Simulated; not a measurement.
# Ni2Sn2U2, PBE: a self-consistent calculation at fixed positions

Program: an electronic-structure code (development build), plane waves with its own PAW datasets. The cell matches entry 1539436 of the Crystallography Open Database, at 1.037 times its volume per atom.

## Input

Lengths are in Å, energies in eV and positions fractional. Keys for the starting density, mixing and convergence are left out.

```yaml
crystal:
  lattice:
    - [0.0, 3.23434431, 3.23434431]
    - [6.46868863, 0.0, 6.46868863]
    - [3.23434431, 3.23434431, 0.0]
  atoms:
    - { symbol: Ni, position: [0.25, 0.125, 0.25] }
    - { symbol: Ni, position: [0.25, 0.625, 0.25] }
    - { symbol: Sn, position: [0.5, 0.25, 0.5] }
    - { symbol: Sn, position: [0.5, 0.75, 0.5] }
    - { symbol: U, position: [0.0, 0.0, 0.0] }
    - { symbol: U, position: [0.0, 0.5, 0.0] }
kpoints:
  mp_grid: { grid: [5, 3, 5], shift: [0.5, 0.5, 0.5] }
magnetization:
  spin_polarized: true
scf:
  occupations: { method: methfessel_paxton, width: 0.1451 }
hamiltonian:
  pseudopotentials: { kind: paw }
  xc: pbe
basis:
  ecutwfc: 420
```

## Result

- Free energy: -51909.9857 eV per cell, -8651.6643 eV per atom (its zero depends on the PAW datasets)
- Energy extrapolated to zero smearing: -51909.9867 eV per cell
- Valence electrons: 92
- k-points at the start of the run: 24
- Spin: collinear
- Total spin moment of the cell: about 4.0 μB

Electrons near each atom are the smooth valence density's integral over a sphere (radii in Å: Ni 1.38, Sn 1.40, U 1.40). The spheres may overlap, only waves up to 11 Å⁻¹ are summed, and the values aren't ionic charges. The spin moments are the program's own, from other spheres that don't overlap.

| Atom | Electrons | Spin moment, μB |
|---|---|---|
| Ni 1 | 17.74 | -0.17 |
| Ni 2 | 17.74 | -0.17 |
| Sn 3 | 12.41 | -0.02 |
| Sn 4 | 12.41 | -0.02 |
| U 5 | 10.90 | 1.88 |
| U 6 | 10.90 | 1.88 |

Long-wave Fourier components of the smooth valence density, as the integral over the cell of the density times exp(-iG·r), in electrons:

| h k l | d, Å | Re | Im |
|---|---|---|---|
| 0 2 0 | 3.735 | -4.52 | -29.9 |
| 1 0 0 | 3.735 | -4.52 | -29.9 |
| 1 2 1 | 3.735 | -4.52 | 29.9 |
| 0 0 1 | 3.735 | -4.52 | -29.9 |
| 1 2 0 | 3.234 | 1.39 | 0.00 |
| 1 0 1 | 3.234 | 1.37 | 0.00 |
| 0 2 1 | 3.234 | 1.39 | 0.00 |
| 0 2 -1 | 2.287 | 41.6 | 0.00 |
| 1 4 1 | 2.287 | 41.5 | 0.00 |
| 1 -2 0 | 2.287 | 41.6 | 0.00 |
| 2 2 1 | 2.287 | 41.6 | 0.00 |
| 1 0 -1 | 2.287 | 41.6 | 0.00 |
| 1 2 2 | 2.287 | 41.6 | 0.00 |
| 1 4 0 | 1.950 | -6.25 | 20.2 |

This state isn't known to be the ground state. An open f shell has many self-consistent states, and a run often ends in a higher one.
